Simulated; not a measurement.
# OsTi, PBE: a self-consistent calculation at fixed positions

Program: an electronic-structure code (development build), plane waves with its own PAW datasets. The cell is strained, with displaced atoms. It was generated, and needn't be a real material.

## Input

Lengths are in Å, energies in eV and positions fractional. Keys for the starting density, mixing and convergence are left out.

```yaml
crystal:
  lattice:
    - [2.965835, -0.002205, 0.002494]
    - [-0.002205, 2.968875, -0.005405]
    - [0.002494, -0.005405, 2.963359]
  atoms:
    - { symbol: Os, position: [0.050358, 0.943846, 0.998061] }
    - { symbol: Ti, position: [0.540067, 0.497095, 0.497132] }
kpoints:
  mp_grid: { grid: [6, 6, 6], shift: [0.5, 0.5, 0.0] }
magnetization:
  spin_polarized: false
scf:
  occupations: { method: gaussian, width: 0.058 }
  lower_state_search: "off"
hamiltonian:
  pseudopotentials: { kind: paw }
  xc: pbe
basis:
  ecutwfc: 420
```

## Result

- Free energy: -13885.0606 eV per cell, -6942.5303 eV per atom (its zero depends on the PAW datasets)
- Energy extrapolated to zero smearing: -13885.0601 eV per cell
- Valence electrons: 28
- k-points at the start of the run: 108
- Spin: not polarised

Electrons near each atom are the smooth valence density's integral over a sphere (radii in Å: Os 1.40, Ti 1.40). The spheres may overlap, only waves up to 11 Å⁻¹ are summed, and the values aren't ionic charges.

| Atom | Electrons |
|---|---|
| Os 1 | 15.32 |
| Ti 2 | 11.84 |

Long-wave Fourier components of the smooth valence density, as its integral over the cell times exp(-iG·r), in electrons:

| h k l | d, Å | Re | Im |
|---|---|---|---|
| 0 1 0 | 2.969 | 1.15 | 3.02 |
| 1 0 0 | 2.966 | 1.50 | -0.99 |
| 0 0 1 | 2.963 | 1.75 | -0.02 |
| 0 1 -1 | 2.101 | 10.3 | 1.86 |
| 1 -1 0 | 2.100 | 9.25 | -4.79 |
| 1 0 1 | 2.098 | 10.2 | -2.84 |
| 1 1 0 | 2.097 | 10.5 | -0.97 |
| 1 0 -1 | 2.095 | 10.1 | -3.13 |
| 0 1 1 | 2.094 | 10.2 | 2.16 |
| 1 -1 1 | 1.716 | -0.82 | -1.26 |
| 1 1 -1 | 1.713 | -0.07 | 1.03 |
| 1 1 1 | 1.710 | -0.11 | 0.98 |
| 1 -1 -1 | 1.710 | -0.84 | -1.18 |
| 0 2 0 | 1.484 | 4.75 | 1.68 |

This state isn't known to be the ground state.
